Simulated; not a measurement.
# Sn2Ti6, PBEsol: a self-consistent calculation at fixed positions

Program: an electronic-structure code (development build), plane waves with its own PAW datasets. The cell is a known structure type with other elements put in, at an estimated volume. It was generated, and needn't be a real material.

## Input

Lengths are in Å, energies in eV and positions fractional. Keys for the starting density, mixing and convergence are left out.

```yaml
crystal:
  lattice:
    - [5.941581, 0.0, 0.0]
    - [-2.970791, 5.145562, 0.0]
    - [0.0, 0.0, 4.796104]
  atoms:
    - { symbol: Sn, position: [0.3333, 0.6667, 0.25] }
    - { symbol: Sn, position: [0.6666, 0.3333, 0.75] }
    - { symbol: Ti, position: [0.833, 0.666, 0.25] }
    - { symbol: Ti, position: [0.167, 0.833, 0.75] }
    - { symbol: Ti, position: [0.334, 0.167, 0.25] }
    - { symbol: Ti, position: [0.167, 0.334, 0.75] }
    - { symbol: Ti, position: [0.833, 0.167, 0.25] }
    - { symbol: Ti, position: [0.666, 0.833, 0.75] }
kpoints:
  mp_grid: { grid: [4, 4, 4], shift: [0.0, 0.0, 0.0] }
magnetization:
  spin_polarized: false
scf:
  occupations: { method: fermi_dirac, width: 0.0191 }
  lower_state_search: "off"
hamiltonian:
  pseudopotentials: { kind: paw }
  xc: pbesol
basis:
  ecutwfc: 420
```

## Result

- Free energy: -26745.5687 eV per cell, -3343.1961 eV per atom (its zero depends on the PAW datasets)
- Energy extrapolated to zero smearing: -26745.5634 eV per cell
- Valence electrons: 100
- k-points at the start of the run: 21
- Spin: not polarised

Electrons near each atom are the smooth valence density's integral over a sphere (radii in Å: Sn 1.40, Ti 1.40). The spheres may overlap, only waves up to 11 Å⁻¹ are summed, and the values aren't ionic charges.

| Atom | Electrons |
|---|---|
| Sn 1 | 12.53 |
| Sn 2 | 12.53 |
| Ti 3 | 10.87 |
| Ti 4 | 10.87 |
| Ti 5 | 10.87 |
| Ti 6 | 10.87 |
| Ti 7 | 10.87 |
| Ti 8 | 10.87 |

Long-wave Fourier components of the smooth valence density, as its integral over the cell times exp(-iG·r), in electrons:

| h k l | d, Å | Re | Im |
|---|---|---|---|
| 0 1 0 | 5.146 | -1.55 | 0.00 |
| 1 -1 0 | 5.146 | -1.56 | 0.00 |
| 1 0 0 | 5.146 | -1.56 | 0.00 |
| 0 1 1 | 3.508 | 1.76 | 0.00 |
| 0 1 -1 | 3.508 | -1.76 | 0.00 |
| 1 0 1 | 3.508 | -1.76 | -0.01 |
| 1 0 -1 | 3.508 | 1.76 | 0.01 |
| 1 -1 1 | 3.508 | 1.76 | 0.01 |
| 1 -1 -1 | 3.508 | -1.76 | -0.01 |
| 1 -2 0 | 2.971 | 1.96 | 0.01 |
| 1 1 0 | 2.971 | 1.96 | 0.01 |
| 2 -1 0 | 2.971 | 1.96 | 0.01 |
| 0 2 0 | 2.573 | -26.2 | 0.00 |
| 2 -2 0 | 2.573 | -26.2 | 0.00 |

This state isn't known to be the ground state.
